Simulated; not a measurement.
# O3ScHo, LC-ωPBE: a self-consistent calculation at fixed positions

Program: an electronic-structure code (development build), plane waves with its own PAW datasets. The cell is a known structure type with other elements put in, at an estimated volume. It was generated, and needn't be a real material.

## Input

Lengths are in Å, energies in eV and positions fractional. Keys for the starting density, mixing and convergence are left out.

```yaml
crystal:
  lattice:
    - [3.863803, 0.0, 0.0]
    - [0.0, 3.863803, 0.0]
    - [0.0, 0.0, 3.863803]
  atoms:
    - { symbol: O, position: [0.5, 0.5, 0.0] }
    - { symbol: O, position: [0.0, 0.5, 0.5] }
    - { symbol: O, position: [0.5, 0.0, 0.5] }
    - { symbol: Sc, position: [0.5, 0.5, 0.5] }
    - { symbol: Ho, position: [0.0, 0.0, 0.0], spin: 4.0 }
kpoints:
  mp_grid: { grid: [5, 5, 5], shift: [0, 0, 0] }
magnetization:
  spin_polarized: true
scf:
  occupations: { method: gaussian, width: 0.1224 }
hamiltonian:
  pseudopotentials: { kind: paw }
  xc: lc_wpbe
basis:
  ecutwfc: 420
```

## Result

- Free energy: -15161.9461 eV per cell, -3032.3892 eV per atom (its zero depends on the PAW datasets)
- Energy extrapolated to zero smearing: -15161.9461 eV per cell
- Valence electrons: 50
- k-points at the start of the run: 10
- Spin: collinear
- Total spin moment of the cell: about 4.0 μB

Electrons near each atom are the smooth valence density's integral over a sphere (radii in Å: O 0.95, Sc 1.40, Ho 1.40). The spheres may overlap, only waves up to 11 Å⁻¹ are summed, and the values aren't ionic charges. The spin moments are the program's own, from other spheres that don't overlap.

| Atom | Electrons | Spin moment, μB |
|---|---|---|
| O 1 | 5.84 | 0.00 |
| O 2 | 5.84 | 0.00 |
| O 3 | 5.84 | 0.00 |
| Sc 4 | 11.37 | 0.00 |
| Ho 5 | 18.37 | 3.97 |

Long-wave Fourier components of the smooth valence density, as its integral over the cell times exp(-iG·r), in electrons:

| h k l | d, Å | Re | Im |
|---|---|---|---|
| 0 0 1 | 3.864 | 2.53 | 0.00 |
| 0 1 0 | 3.864 | 2.53 | 0.00 |
| 1 0 0 | 3.864 | 2.53 | 0.00 |
| 0 1 1 | 2.732 | 14.0 | 0.00 |
| 0 1 -1 | 2.732 | 14.0 | 0.00 |
| 1 0 1 | 2.732 | 14.0 | 0.00 |
| 1 0 -1 | 2.732 | 14.0 | 0.00 |
| 1 1 0 | 2.732 | 14.0 | 0.00 |
| 1 -1 0 | 2.732 | 14.0 | 0.00 |
| 1 1 1 | 2.231 | 16.4 | 0.00 |
| 1 1 -1 | 2.231 | 16.4 | 0.00 |
| 1 -1 1 | 2.231 | 16.4 | 0.00 |
| 1 -1 -1 | 2.231 | 16.4 | 0.00 |
| 0 0 2 | 1.932 | 21.5 | 0.00 |

This state isn't known to be the ground state. A hybrid can settle in a wrong state on a partly filled d or f shell, so these values are doubtful.
